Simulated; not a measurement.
# InZn5CdN2Br2, r2SCAN: a self-consistent calculation at fixed positions

Program: an electronic-structure code (development build), plane waves with its own PAW datasets. The cell is a stack of two films. It was generated, and needn't be a real material.

## Input

Lengths are in Å, energies in eV and positions fractional. Keys for the starting density, mixing and convergence are left out.

```yaml
crystal:
  lattice:
    - [3.987408, 0.066638, -0.133389]
    - [-0.091303, -5.66077, -0.077273]
    - [-0.366249, 0.154854, 11.129413]
  atoms:
    - { symbol: In, position: [0.806705, 0.955737, 0.07014] }
    - { symbol: Zn, position: [0.360684, 0.683112, 0.263594] }
    - { symbol: Zn, position: [0.386425, 0.453864, 0.067405] }
    - { symbol: Zn, position: [0.366009, 0.167649, 0.256925] }
    - { symbol: Zn, position: [0.845805, 0.440043, 0.19275] }
    - { symbol: Zn, position: [0.870194, 0.965383, 0.306308] }
    - { symbol: Cd, position: [0.551028, 0.253169, 0.926449] }
    - { symbol: "N", position: [0.560138, 0.524596, 0.79459] }
    - { symbol: "N", position: [0.56256, 0.008254, 0.505955] }
    - { symbol: Br, position: [0.072604, 0.451345, 0.486539] }
    - { symbol: Br, position: [0.043908, 0.003728, 0.802081] }
kpoints:
  mp_grid: { grid: [5, 3, 2], shift: [0.0, 0.0, 0.5] }
magnetization:
  spin_polarized: false
scf:
  occupations: { method: fermi_dirac, width: 0.0345 }
  lower_state_search: "off"
hamiltonian:
  pseudopotentials: { kind: paw }
  xc: r2scan
basis:
  ecutwfc: 500
```

## Result

- Free energy: -36848.4376 eV per cell, -3349.8580 eV per atom (its zero depends on the PAW datasets)
- Energy extrapolated to zero smearing: -36848.4071 eV per cell
- Valence electrons: 117
- k-points at the start of the run: 15
- Spin: not polarised

Electrons near each atom are the smooth valence density's integral over a sphere (radii in Å: In 1.40, Zn 1.40, Cd 1.40, N 1.02, Br 1.40). The spheres may overlap, only waves up to 11 Å⁻¹ are summed, and the values aren't ionic charges.

| Atom | Electrons |
|---|---|
| In 1 | 11.48 |
| Zn 2 | 11.26 |
| Zn 3 | 11.84 |
| Zn 4 | 11.33 |
| Zn 5 | 11.48 |
| Zn 6 | 11.31 |
| Cd 7 | 19.17 |
| N 8 | 4.22 |
| N 9 | 4.08 |
| Br 10 | 5.84 |
| Br 11 | 5.96 |

Long-wave Fourier components of the smooth valence density, as its integral over the cell times exp(-iG·r), in electrons:

| h k l | d, Å | Re | Im |
|---|---|---|---|
| 0 0 1 | 11.107 | 29.5 | -35.6 |
| 0 1 0 | 5.657 | 1.48 | -20.0 |
| 0 0 2 | 5.554 | -10.9 | 6.39 |
| 0 1 -1 | 5.101 | -11.9 | -15.6 |
| 0 1 1 | 4.982 | -0.31 | -16.4 |
| 0 1 -2 | 4.022 | -9.92 | -21.9 |
| 1 0 0 | 3.979 | -18.9 | 7.68 |
| 0 1 2 | 3.906 | 5.79 | 0.17 |
| 1 0 -1 | 3.828 | -14.0 | 11.9 |
| 0 0 3 | 3.703 | -2.56 | 19.4 |
| 1 0 1 | 3.669 | -17.9 | 3.91 |
| 1 0 -2 | 3.342 | -8.45 | 14.0 |
| 1 -1 0 | 3.308 | 8.54 | -2.06 |
| 1 -1 -1 | 3.205 | -0.93 | -10.6 |

This state isn't known to be the ground state.
